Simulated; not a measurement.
# Tl4Mn2O8, PBE: a self-consistent calculation at fixed positions

Program: an electronic-structure code (development build), plane waves with its own PAW datasets. The cell is a known structure type with other elements put in, at an estimated volume. It was generated, and needn't be a real material.

## Input

Lengths are in Å, energies in eV and positions fractional. Keys for the starting density, mixing and convergence are left out.

```yaml
crystal:
  lattice:
    - [5.3084058, 3.22463647, 0.0]
    - [5.3084058, -3.22463647, 0.0]
    - [0.14803288, 0.0, -8.07706671]
  atoms:
    - { symbol: Tl, position: [0.0, 0.0, 0.0] }
    - { symbol: Tl, position: [0.0506, 0.9494, 0.5] }
    - { symbol: Tl, position: [0.34068, 0.32648, 0.82233] }
    - { symbol: Tl, position: [0.67352, 0.65932, 0.17767] }
    - { symbol: Mn, position: [0.688, 0.6366, 0.6919], spin: 4.5 }
    - { symbol: Mn, position: [0.3634, 0.312, 0.3081], spin: 4.5 }
    - { symbol: O, position: [0.6401, 0.7421, 0.4901] }
    - { symbol: O, position: [0.2579, 0.3599, 0.5099] }
    - { symbol: O, position: [0.7957, 0.3297, 0.7127] }
    - { symbol: O, position: [0.6703, 0.2043, 0.2873] }
    - { symbol: O, position: [0.8826, 0.7226, 0.7833] }
    - { symbol: O, position: [0.2774, 0.1174, 0.2167] }
    - { symbol: O, position: [0.3989, 0.7685, 0.7993] }
    - { symbol: O, position: [0.2315, 0.6011, 0.2007] }
kpoints:
  mp_grid: { grid: [3, 3, 3], shift: [0.5, 0.5, 0.5] }
magnetization:
  spin_polarized: true
scf:
  occupations: { method: fermi_dirac }
hamiltonian:
  pseudopotentials: { kind: paw }
  xc: pbe
basis:
  ecutwfc: 420
```

## Result

- Free energy: -58109.8266 eV per cell, -4150.7019 eV per atom (its zero depends on the PAW datasets)
- Energy extrapolated to zero smearing: -58109.7196 eV per cell
- Valence electrons: 130
- k-points at the start of the run: 10
- Spin: collinear
- Total spin moment of the cell: about 2.0 μB

Electrons near each atom are the smooth valence density's integral over a sphere (radii in Å: Tl 1.40, Mn 1.40, O 0.95). The spheres may overlap, only waves up to 11 Å⁻¹ are summed, and the values aren't ionic charges. The spin moments are the program's own, from other spheres that don't overlap.

| Atom | Electrons | Spin moment, μB |
|---|---|---|
| Tl 1 | 11.10 | 0.00 |
| Tl 2 | 11.07 | -0.01 |
| Tl 3 | 11.09 | 0.00 |
| Tl 4 | 11.09 | 0.00 |
| Mn 5 | 16.59 | 0.80 |
| Mn 6 | 16.59 | 0.80 |
| O 7 | 5.55 | 0.01 |
| O 8 | 5.55 | 0.01 |
| O 9 | 5.56 | 0.00 |
| O 10 | 5.56 | 0.00 |
| O 11 | 5.57 | 0.01 |
| O 12 | 5.57 | 0.01 |
| O 13 | 5.50 | -0.01 |
| O 14 | 5.50 | -0.01 |

Long-wave Fourier components of the smooth valence density, as its integral over the cell times exp(-iG·r), in electrons:

| h k l | d, Å | Re | Im |
|---|---|---|---|
| 0 0 1 | 8.077 | -8.14 | 0.00 |
| 0 1 0 | 5.512 | -9.15 | 2.25 |
| 1 0 0 | 5.512 | -9.15 | -2.25 |
| 1 1 0 | 5.308 | -4.91 | 0.00 |
| 0 1 1 | 4.573 | -10.9 | -5.13 |
| 1 0 1 | 4.573 | -10.9 | 5.13 |
| 0 1 -1 | 4.533 | 19.3 | 8.23 |
| 1 0 -1 | 4.533 | 19.3 | -8.23 |
| 1 1 1 | 4.473 | 20.7 | 0.00 |
| 1 1 -1 | 4.399 | -9.24 | 0.00 |
| 0 0 2 | 4.038 | -27.3 | 0.00 |
| 0 1 2 | 3.272 | 42.4 | 10.4 |
| 1 0 2 | 3.272 | 42.4 | -10.4 |
| 0 1 -2 | 3.243 | 8.09 | 0.05 |

This state isn't known to be the ground state.
